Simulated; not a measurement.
# Y2SnGe3Al4, r2SCAN: a self-consistent calculation at fixed positions

Program: an electronic-structure code (development build), plane waves with its own PAW datasets. The cell is a crystal's, with a point defect. It was generated, and needn't be a real material.

## Input

Lengths are in Å, energies in eV and positions fractional. Keys for the starting density, mixing and convergence are left out.

```yaml
crystal:
  lattice:
    - [6.306711, 3.709182, 0.324179]
    - [-2.164229, 3.816555, 0.024222]
    - [0.238931, 0.182505, 6.828302]
  atoms:
    - { symbol: "Y", position: [0.014182, 0.003303, 0.998179] }
    - { symbol: "Y", position: [0.491654, 0.496279, 0.002659] }
    - { symbol: Sn, position: [0.165672, 0.518536, 0.238171] }
    - { symbol: Ge, position: [0.66408, 0.970696, 0.260932] }
    - { symbol: Ge, position: [0.33497, 0.986591, 0.753822] }
    - { symbol: Ge, position: [0.849819, 0.49126, 0.750947] }
    - { symbol: Al, position: [0.170064, 0.493655, 0.65038] }
    - { symbol: Al, position: [0.660024, 0.001651, 0.650786] }
    - { symbol: Al, position: [0.345741, 0.019367, 0.363241] }
    - { symbol: Al, position: [0.840205, 0.503975, 0.354079] }
kpoints:
  mp_grid: { grid: [3, 4, 3], shift: [0.0, 0.0, 0.5] }
magnetization:
  spin_polarized: false
scf:
  occupations: { method: fermi_dirac }
  lower_state_search: "off"
hamiltonian:
  pseudopotentials: { kind: paw }
  xc: r2scan
basis:
  ecutwfc: 500
```

## Result

- Free energy: -28831.3033 eV per cell, -2883.1303 eV per atom (its zero depends on the PAW datasets)
- Energy extrapolated to zero smearing: -28831.2557 eV per cell
- Valence electrons: 90
- k-points at the start of the run: 19
- Spin: not polarised

Electrons near each atom are the smooth valence density's integral over a sphere (radii in Å: Y 1.40, Sn 1.40, Ge 1.40, Al 1.40). The spheres may overlap, only waves up to 11 Å⁻¹ are summed, and the values aren't ionic charges.

| Atom | Electrons |
|---|---|
| Y 1 | 8.88 |
| Y 2 | 8.87 |
| Sn 3 | 12.72 |
| Ge 4 | 13.19 |
| Ge 5 | 13.26 |
| Ge 6 | 13.16 |
| Al 7 | 2.09 |
| Al 8 | 2.01 |
| Al 9 | 2.09 |
| Al 10 | 2.08 |

Long-wave Fourier components of the smooth valence density, as its integral over the cell times exp(-iG·r), in electrons:

| h k l | d, Å | Re | Im |
|---|---|---|---|
| 1 0 0 | 7.295 | 0.48 | -1.73 |
| 0 0 1 | 6.808 | 13.5 | 0.65 |
| 1 0 1 | 5.210 | 2.20 | -1.14 |
| 1 0 -1 | 4.773 | -0.57 | -4.30 |
| 0 1 0 | 4.387 | 0.81 | 3.18 |
| 1 1 0 | 3.785 | -11.1 | -2.03 |
| 1 -1 0 | 3.735 | -11.8 | 0.37 |
| 0 1 1 | 3.705 | 1.47 | -1.15 |
| 0 1 -1 | 3.671 | -4.04 | 0.68 |
| 2 0 0 | 3.647 | -7.34 | 1.49 |
| 0 0 2 | 3.404 | -29.1 | 0.69 |
| 1 1 1 | 3.387 | 45.2 | 0.02 |
| 2 0 1 | 3.339 | -21.6 | 0.68 |
| 1 -1 1 | 3.325 | 43.4 | -4.12 |

This state isn't known to be the ground state.
